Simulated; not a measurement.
# CdCN2, r2SCAN: a self-consistent calculation at fixed positions

Program: an electronic-structure code (development build), plane waves with its own PAW datasets. The cell is a known structure type with other elements put in, then strained and with its atoms displaced. It was generated, and needn't be a real material.

## Input

Lengths are in Å, energies in eV and positions fractional. Keys for the starting density, mixing and convergence are left out.

```yaml
crystal:
  lattice:
    - [3.808345, 0.012181, -0.09218]
    - [-1.893623, 3.240127, 0.081501]
    - [-2.031921, 1.134208, 5.440143]
  atoms:
    - { symbol: Cd, position: [0.009181, 0.995408, 0.028424] }
    - { symbol: C, position: [0.434945, 0.452815, 0.487796] }
    - { symbol: "N", position: [0.620487, 0.453962, 0.745108] }
    - { symbol: "N", position: [0.378197, 0.600466, 0.219547] }
kpoints:
  mp_grid: { grid: [6, 6, 4], shift: [0.5, 0.5, 0.5] }
magnetization:
  spin_polarized: false
scf:
  occupations: { method: cold, width: 0.2934 }
  lower_state_search: "off"
hamiltonian:
  pseudopotentials: { kind: paw }
  xc: r2scan
basis:
  ecutwfc: 500
```

## Result

- Free energy: -9286.5169 eV per cell, -2321.6292 eV per atom (its zero depends on the PAW datasets)
- Energy extrapolated to zero smearing: -9286.5169 eV per cell
- Valence electrons: 34
- k-points at the start of the run: 72
- Spin: not polarised

Electrons near each atom are the smooth valence density's integral over a sphere (radii in Å: Cd 1.40, C 1.06, N 1.02). The spheres may overlap, only waves up to 11 Å⁻¹ are summed, and the values aren't ionic charges.

| Atom | Electrons |
|---|---|
| Cd 1 | 18.46 |
| C 2 | 3.99 |
| N 3 | 4.82 |
| N 4 | 4.88 |

Long-wave Fourier components of the smooth valence density, as the integral over the cell of the density times exp(-iG·r), in electrons:

| h k l | d, Å | Re | Im |
|---|---|---|---|
| 0 0 1 | 5.377 | 14.5 | -3.21 |
| 1 -1 -1 | 3.240 | 5.24 | 0.81 |
| 1 0 0 | 3.207 | 6.77 | -1.72 |
| 0 1 0 | 3.168 | 5.55 | 0.84 |
| 1 0 -1 | 3.082 | 19.9 | 1.85 |
| 0 1 1 | 3.034 | 17.8 | -1.42 |
| 1 -1 0 | 2.978 | 17.6 | -0.50 |
| 0 0 2 | 2.688 | 7.46 | -5.52 |
| 1 -1 -2 | 2.609 | 10.6 | 3.31 |
| 1 0 1 | 2.513 | 8.71 | -2.54 |
| 0 1 -1 | 2.502 | 10.3 | 3.52 |
| 1 0 -2 | 2.341 | 13.4 | 2.04 |
| 0 1 2 | 2.313 | 14.0 | -3.89 |
| 1 -1 1 | 2.239 | 13.4 | -1.74 |

This state isn't known to be the ground state.
